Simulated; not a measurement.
# Na6Mo2O6N2, PBE +U: a self-consistent calculation at fixed positions

Program: an electronic-structure code (development build), plane waves with its own PAW datasets. The cell is strained, with displaced atoms. It was generated, and needn't be a real material.

## Input

Lengths are in Å, energies in eV and positions fractional. Keys for the starting density, mixing and convergence are left out.

```yaml
crystal:
  lattice:
    - [7.252587, -0.066699, 0.031312]
    - [-0.057527, 6.166359, -0.165843]
    - [0.024365, -0.149624, 5.588779]
  atoms:
    - { symbol: Na, position: [0.246194, 0.329034, 0.986862] }
    - { symbol: Na, position: [0.261514, 0.680188, 0.485168] }
    - { symbol: Na, position: [0.744017, 0.33965, 0.978181] }
    - { symbol: Na, position: [0.742318, 0.673783, 0.493932] }
    - { symbol: Mo, position: [0.0006, 0.828787, 0.994503], spin: 2.0 }
    - { symbol: Mo, position: [0.504602, 0.173804, 0.485819], spin: 2.0 }
    - { symbol: O, position: [0.208689, 0.692013, 0.897791] }
    - { symbol: O, position: [0.304336, 0.300575, 0.407315] }
    - { symbol: O, position: [0.799935, 0.688737, 0.90565] }
    - { symbol: O, position: [0.702292, 0.302577, 0.383704] }
    - { symbol: Na, position: [0.491804, 0.829316, 0.977033] }
    - { symbol: Na, position: [0.006527, 0.16019, 0.497093] }
    - { symbol: "N", position: [0.494846, 0.160954, 0.820691] }
    - { symbol: "N", position: [0.012377, 0.82871, 0.309252] }
    - { symbol: O, position: [0.01023, 0.102856, 0.891513] }
    - { symbol: O, position: [0.497514, 0.903516, 0.394308] }
kpoints:
  mp_grid: { grid: [3, 3, 3], shift: [0.5, 0.0, 0.0] }
magnetization:
  spin_polarized: true
scf:
  occupations: { method: methfessel_paxton, width: 0.0153 }
hamiltonian:
  pseudopotentials: { kind: paw }
  xc: pbe
  hubbard:
    sites: [{ species: Mo, l: d, u_eff: 3.55 }]
    projectors: all-electron-ortho-atomic
basis:
  ecutwfc: 420
```

## Result

- Free energy: -23003.5601 eV per cell, -1437.7225 eV per atom (its zero depends on the PAW datasets)
- Energy extrapolated to zero smearing: -23003.5601 eV per cell
- Valence electrons: 128
- k-points at the start of the run: 14
- Spin: collinear, with every site's spin moment under 0.01 μB

Electrons near each atom are the smooth valence density's integral over a sphere (radii in Å: Na 1.40, Mo 1.40, O 0.95, N 1.02). The spheres may overlap, only waves up to 11 Å⁻¹ are summed, and the values aren't ionic charges.

| Atom | Electrons |
|---|---|
| Na 1 | 8.46 |
| Na 2 | 8.44 |
| Na 3 | 8.47 |
| Na 4 | 8.37 |
| Mo 5 | 14.40 |
| Mo 6 | 14.68 |
| O 7 | 5.75 |
| O 8 | 5.81 |
| O 9 | 5.82 |
| O 10 | 5.82 |
| Na 11 | 8.44 |
| Na 12 | 8.42 |
| N 13 | 4.84 |
| N 14 | 4.99 |
| O 15 | 5.74 |
| O 16 | 5.84 |

Long-wave Fourier components of the smooth valence density, as its integral over the cell times exp(-iG·r), in electrons:

| h k l | d, Å | Re | Im |
|---|---|---|---|
| 1 0 0 | 7.252 | -1.51 | -1.51 |
| 0 1 0 | 6.159 | 10.1 | 0.43 |
| 0 0 1 | 5.583 | 0.52 | 0.77 |
| 1 -1 0 | 4.737 | 0.16 | -13.9 |
| 1 1 0 | 4.653 | 1.09 | 10.3 |
| 1 0 1 | 4.441 | 16.1 | 2.26 |
| 1 0 -1 | 4.407 | 15.7 | -2.54 |
| 0 1 -1 | 4.251 | -0.79 | 12.4 |
| 0 1 1 | 4.030 | -2.43 | 11.4 |
| 1 -1 1 | 3.697 | 2.34 | -0.18 |
| 1 1 -1 | 3.638 | 1.89 | 0.71 |
| 2 0 0 | 3.626 | 4.88 | -1.03 |
| 1 -1 -1 | 3.532 | 5.23 | -1.92 |
| 1 1 1 | 3.514 | 5.61 | -0.82 |

This state isn't known to be the ground state.
